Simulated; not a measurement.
# F6CdTiSi2Er2, a composed functional: a self-consistent calculation at fixed positions

Program: an electronic-structure code (development build), plane waves with its own PAW datasets. The cell is a stack of two films. It was generated, and needn't be a real material.

## Input

Lengths are in Å, energies in eV and positions fractional. Keys for the starting density, mixing and convergence are left out.

```yaml
crystal:
  lattice:
    - [4.848401, 0.039892, -0.054651]
    - [-2.383209, 5.004582, -0.020965]
    - [-0.100195, -0.086159, 8.971344]
  atoms:
    - { symbol: F, position: [0.847786, 0.14953, 0.317894] }
    - { symbol: F, position: [0.495556, 0.380469, 0.33195] }
    - { symbol: F, position: [0.275762, 0.803776, 0.320108] }
    - { symbol: F, position: [0.242928, 0.091065, 0.068244] }
    - { symbol: F, position: [0.596202, 0.837152, 0.0833] }
    - { symbol: F, position: [0.891447, 0.467464, 0.083891] }
    - { symbol: Cd, position: [0.561463, 0.113514, 0.195774] }
    - { symbol: Ti, position: [0.904559, 0.798588, 0.484073] }
    - { symbol: Si, position: [0.777686, 0.119633, 0.879174] }
    - { symbol: Si, position: [0.567668, 0.747932, 0.662849] }
    - { symbol: Er, position: [0.02655, 0.639939, 0.870798] }
    - { symbol: Er, position: [0.307303, 0.203371, 0.680606] }
kpoints:
  mp_grid: { grid: [4, 4, 2], shift: [0.5, 0.0, 0.0] }
magnetization:
  spin_polarized: false
scf:
  occupations: { method: fermi_dirac }
  lower_state_search: "off"
hamiltonian:
  pseudopotentials: { kind: paw }
  xc: { exchange: b88, correlation: lda }
basis:
  ecutwfc: 420
```

## Result

- Free energy: -41468.0961 eV per cell, -3455.6747 eV per atom (its zero depends on the PAW datasets)
- Energy extrapolated to zero smearing: -41467.5287 eV per cell
- Valence electrons: 126
- k-points at the start of the run: 16
- Spin: not polarised

Electrons near each atom are the smooth valence density's integral over a sphere (radii in Å: F 0.96, Cd 1.40, Ti 1.40, Si 1.40, Er 1.40). The spheres may overlap, only waves up to 11 Å⁻¹ are summed, and the values aren't ionic charges.

| Atom | Electrons |
|---|---|
| F 1 | 6.89 |
| F 2 | 6.67 |
| F 3 | 6.70 |
| F 4 | 6.75 |
| F 5 | 6.73 |
| F 6 | 6.72 |
| Cd 7 | 20.33 |
| Ti 8 | 10.59 |
| Si 9 | 3.05 |
| Si 10 | 3.50 |
| Er 11 | 20.06 |
| Er 12 | 20.07 |

Long-wave Fourier components of the smooth valence density, as its integral over the cell times exp(-iG·r), in electrons:

| h k l | d, Å | Re | Im |
|---|---|---|---|
| 0 0 1 | 8.968 | 10.4 | -8.13 |
| 0 1 0 | 5.023 | 14.6 | -7.25 |
| 0 0 2 | 4.484 | -18.5 | -5.07 |
| 0 1 -1 | 4.418 | 1.81 | 20.1 |
| 1 0 0 | 4.393 | -1.77 | -5.18 |
| 0 1 1 | 4.348 | -12.2 | -12.0 |
| 1 -1 0 | 4.338 | -12.6 | -30.0 |
| 1 0 -1 | 3.990 | -14.9 | -17.3 |
| 1 -1 -1 | 3.923 | -37.0 | -21.6 |
| 1 0 1 | 3.902 | 25.3 | 25.2 |
| 1 -1 1 | 3.888 | -17.3 | 19.1 |
| 0 1 -2 | 3.377 | 16.8 | 44.2 |
| 0 1 2 | 3.314 | -32.1 | 4.56 |
| 1 0 -2 | 3.184 | 24.4 | -16.9 |

This state isn't known to be the ground state.
